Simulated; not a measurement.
# Sn4Pd4, r2SCAN: a self-consistent calculation at fixed positions

Program: an electronic-structure code (development build), plane waves with its own PAW datasets. The cell is a crystal's, with a point defect. It was generated, and needn't be a real material.

## Input

Lengths are in Å, energies in eV and positions fractional. Keys for the starting density, mixing and convergence are left out.

```yaml
crystal:
  lattice:
    - [4.993903, 3.069883, 0.029164]
    - [-3.109159, 3.752787, 4.123811]
    - [0.029301, -2.056489, 4.319396]
  atoms:
    - { symbol: Sn, position: [0.289955, 0.335073, 0.119657] }
    - { symbol: Sn, position: [0.235969, 0.852508, 0.579899] }
    - { symbol: Pd, position: [0.731567, 0.154828, 0.42435] }
    - { symbol: Sn, position: [0.75585, 0.615601, 0.863842] }
    - { symbol: Pd, position: [0.038508, 0.991669, 0.014586] }
    - { symbol: Pd, position: [0.955586, 0.513487, 0.536317] }
    - { symbol: Pd, position: [0.479274, 0.687109, 0.239747] }
    - { symbol: Sn, position: [0.515236, 0.26785, 0.752559] }
kpoints:
  mp_grid: { grid: [3, 3, 4], shift: [0.5, 0.0, 0.0] }
magnetization:
  spin_polarized: false
scf:
  occupations: { method: methfessel_paxton, width: 0.0124 }
  lower_state_search: "off"
hamiltonian:
  pseudopotentials: { kind: paw }
  xc: r2scan
basis:
  ecutwfc: 500
```

## Result

- Free energy: -52096.9144 eV per cell, -6512.1143 eV per atom (its zero depends on the PAW datasets)
- Energy extrapolated to zero smearing: -52096.9144 eV per cell
- Valence electrons: 128
- k-points at the start of the run: 19
- Spin: not polarised

Electrons near each atom are the smooth valence density's integral over a sphere (radii in Å: Sn 1.40, Pd 1.40). The spheres may overlap, only waves up to 11 Å⁻¹ are summed, and the values aren't ionic charges.

| Atom | Electrons |
|---|---|
| Sn 1 | 12.43 |
| Sn 2 | 12.26 |
| Pd 3 | 17.29 |
| Sn 4 | 12.37 |
| Pd 5 | 17.26 |
| Pd 6 | 17.41 |
| Pd 7 | 17.27 |
| Sn 8 | 12.47 |

Long-wave Fourier components of the smooth valence density, as its integral over the cell times exp(-iG·r), in electrons:

| h k l | d, Å | Re | Im |
|---|---|---|---|
| 0 1 0 | 6.028 | -6.26 | -0.89 |
| 1 0 0 | 5.721 | -0.03 | 4.05 |
| 0 0 1 | 4.435 | -6.16 | -2.91 |
| 0 1 1 | 4.270 | 9.01 | -1.57 |
| 1 -1 0 | 4.226 | 0.33 | -11.1 |
| 1 1 0 | 4.077 | 14.3 | -3.94 |
| 1 0 -1 | 3.887 | 5.36 | -20.0 |
| 1 -1 -1 | 3.832 | 16.6 | 5.86 |
| 1 0 1 | 3.217 | -7.25 | -2.30 |
| 0 1 -1 | 3.133 | 3.29 | 4.21 |
| 1 1 1 | 3.120 | -2.70 | -12.6 |
| 0 2 0 | 3.014 | -2.56 | -11.4 |
| 0 2 1 | 2.963 | -3.99 | 11.4 |
| 1 1 -1 | 2.895 | 4.87 | 5.50 |

This state isn't known to be the ground state.
